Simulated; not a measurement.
# Nb2Ge4, PBE: a self-consistent calculation at fixed positions

Program: an electronic-structure code (development build), plane waves with its own PAW datasets. The cell is a known structure type with other elements put in, at an estimated volume. It was generated, and needn't be a real material.

## Input

Lengths are in Å, energies in eV and positions fractional. Keys for the starting density, mixing and convergence are left out.

```yaml
crystal:
  lattice:
    - [0.0, 3.8123036, 3.8123036]
    - [3.8123036, 0.0, 3.8123036]
    - [3.8123036, 3.8123036, 0.0]
  atoms:
    - { symbol: Nb, position: [0.0, 0.0, 0.0], spin: 1, spin_axis: [-0.96378, 0.11791, 0.23922] }
    - { symbol: Nb, position: [0.25, 0.25, 0.25], spin: 1, spin_axis: [-0.93839, 0.34507, -0.01845] }
    - { symbol: Ge, position: [0.625, 0.625, 0.625] }
    - { symbol: Ge, position: [0.125, 0.625, 0.625] }
    - { symbol: Ge, position: [0.625, 0.625, 0.125] }
    - { symbol: Ge, position: [0.625, 0.125, 0.625] }
kpoints:
  mp_grid: { grid: [4, 4, 4], shift: [0.0, 0.0, 0.0] }
magnetization:
  noncollinear: true
  spin_orbit: false
scf:
  occupations: { method: fermi_dirac, width: 0.0194 }
hamiltonian:
  pseudopotentials: { kind: paw }
  xc: pbe
basis:
  ecutwfc: 420
```

## Result

- Free energy: -26281.5702 eV per cell, -4380.2617 eV per atom (its zero depends on the PAW datasets)
- Energy extrapolated to zero smearing: -26281.5697 eV per cell
- Valence electrons: 82
- k-points at the start of the run: 8
- Spin: spinor wavefunctions, with every site's spin moment under 0.01 μB

Electrons near each atom are the smooth valence density's integral over a sphere (radii in Å: Nb 1.40, Ge 1.40). The spheres may overlap, only waves up to 11 Å⁻¹ are summed, and the values aren't ionic charges.

| Atom | Electrons |
|---|---|
| Nb 1 | 11.13 |
| Nb 2 | 11.13 |
| Ge 3 | 13.05 |
| Ge 4 | 13.05 |
| Ge 5 | 13.05 |
| Ge 6 | 13.05 |

Long-wave Fourier components of the smooth valence density, as the integral over the cell of the density times exp(-iG·r), in electrons:

| h k l | d, Å | Re | Im |
|---|---|---|---|
| 0 0 1 | 4.402 | -6.92 | 6.92 |
| 0 1 0 | 4.402 | -6.92 | 6.92 |
| 1 0 0 | 4.402 | -6.92 | 6.92 |
| 1 1 1 | 4.402 | -6.92 | -6.92 |
| 0 1 -1 | 2.696 | 11.8 | 0.00 |
| 1 0 -1 | 2.696 | 11.8 | 0.00 |
| 1 1 2 | 2.696 | 11.8 | 0.00 |
| 1 2 1 | 2.696 | 11.8 | 0.00 |
| 1 -1 0 | 2.696 | 11.8 | 0.00 |
| 2 1 1 | 2.696 | 11.8 | 0.00 |
| 1 1 -1 | 2.299 | 16.1 | -16.1 |
| 1 2 0 | 2.299 | 16.1 | 16.1 |
| 1 2 2 | 2.299 | 16.1 | -16.1 |
| 2 1 0 | 2.299 | 16.1 | 16.1 |

This state isn't known to be the ground state.
